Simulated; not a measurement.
# Mg2O6P2, r2SCAN: a self-consistent calculation at fixed positions

Program: an electronic-structure code (development build), plane waves with its own PAW datasets. The cell is a known structure type with other elements put in, at an estimated volume. It was generated, and needn't be a real material.

## Input

Lengths are in Å, energies in eV and positions fractional. Keys for the starting density, mixing and convergence are left out.

```yaml
crystal:
  lattice:
    - [5.177868, 0.0, 0.0]
    - [-2.588934, 4.484168, 0.0]
    - [0.0, -2.989442, 5.442526]
  atoms:
    - { symbol: Mg, position: [0.16788, 0.33576, 0.50364] }
    - { symbol: Mg, position: [0.83212, 0.66424, 0.49636] }
    - { symbol: O, position: [0.41104, 0.15724, 0.24522] }
    - { symbol: O, position: [0.08798, 0.49902, 0.24522] }
    - { symbol: O, position: [0.7462, 0.83418, 0.24522] }
    - { symbol: O, position: [0.58896, 0.84276, 0.75478] }
    - { symbol: O, position: [0.91202, 0.50098, 0.75478] }
    - { symbol: O, position: [0.2538, 0.16582, 0.75478] }
    - { symbol: P, position: [0.44516, 0.89032, 0.33548] }
    - { symbol: P, position: [0.55484, 0.10968, 0.66452] }
kpoints:
  mp_grid: { grid: [4, 5, 4], shift: [0.5, 0.5, 0.0] }
magnetization:
  spin_polarized: false
scf:
  occupations: { method: fermi_dirac }
  lower_state_search: "off"
hamiltonian:
  pseudopotentials: { kind: paw }
  xc: r2scan
basis:
  ecutwfc: 500
```

## Result

- Free energy: -8784.3157 eV per cell, -878.4316 eV per atom (its zero depends on the PAW datasets)
- Energy extrapolated to zero smearing: -8784.3157 eV per cell
- Valence electrons: 66
- k-points at the start of the run: 40
- Spin: not polarised

Electrons near each atom are the smooth valence density's integral over a sphere (radii in Å: Mg 1.40, O 0.95, P 1.39). The spheres may overlap, only waves up to 11 Å⁻¹ are summed, and the values aren't ionic charges.

| Atom | Electrons |
|---|---|
| Mg 1 | 9.16 |
| Mg 2 | 9.16 |
| O 3 | 5.64 |
| O 4 | 5.64 |
| O 5 | 5.64 |
| O 6 | 5.64 |
| O 7 | 5.64 |
| O 8 | 5.64 |
| P 9 | 6.40 |
| P 10 | 6.40 |

Long-wave Fourier components of the smooth valence density, as its integral over the cell times exp(-iG·r), in electrons:

| h k l | d, Å | Re | Im |
|---|---|---|---|
| 0 0 1 | 5.442 | -19.5 | 0.00 |
| 0 1 -1 | 4.324 | 2.57 | 0.00 |
| 1 0 0 | 4.324 | 2.57 | 0.00 |
| 1 -1 0 | 4.324 | 2.57 | 0.00 |
| 0 1 0 | 3.930 | -3.54 | 0.00 |
| 1 0 -1 | 3.930 | -3.54 | 0.00 |
| 1 -1 1 | 3.930 | -3.54 | 0.00 |
| 0 1 -2 | 3.019 | -6.23 | 0.00 |
| 1 0 1 | 3.019 | -6.23 | 0.00 |
| 1 -1 -1 | 3.019 | -6.23 | 0.00 |
| 0 0 2 | 2.721 | -12.0 | 0.00 |
| 0 1 1 | 2.640 | 7.29 | 0.00 |
| 1 0 -2 | 2.640 | 7.29 | 0.00 |
| 1 -1 2 | 2.640 | 7.29 | 0.00 |

This state isn't known to be the ground state.
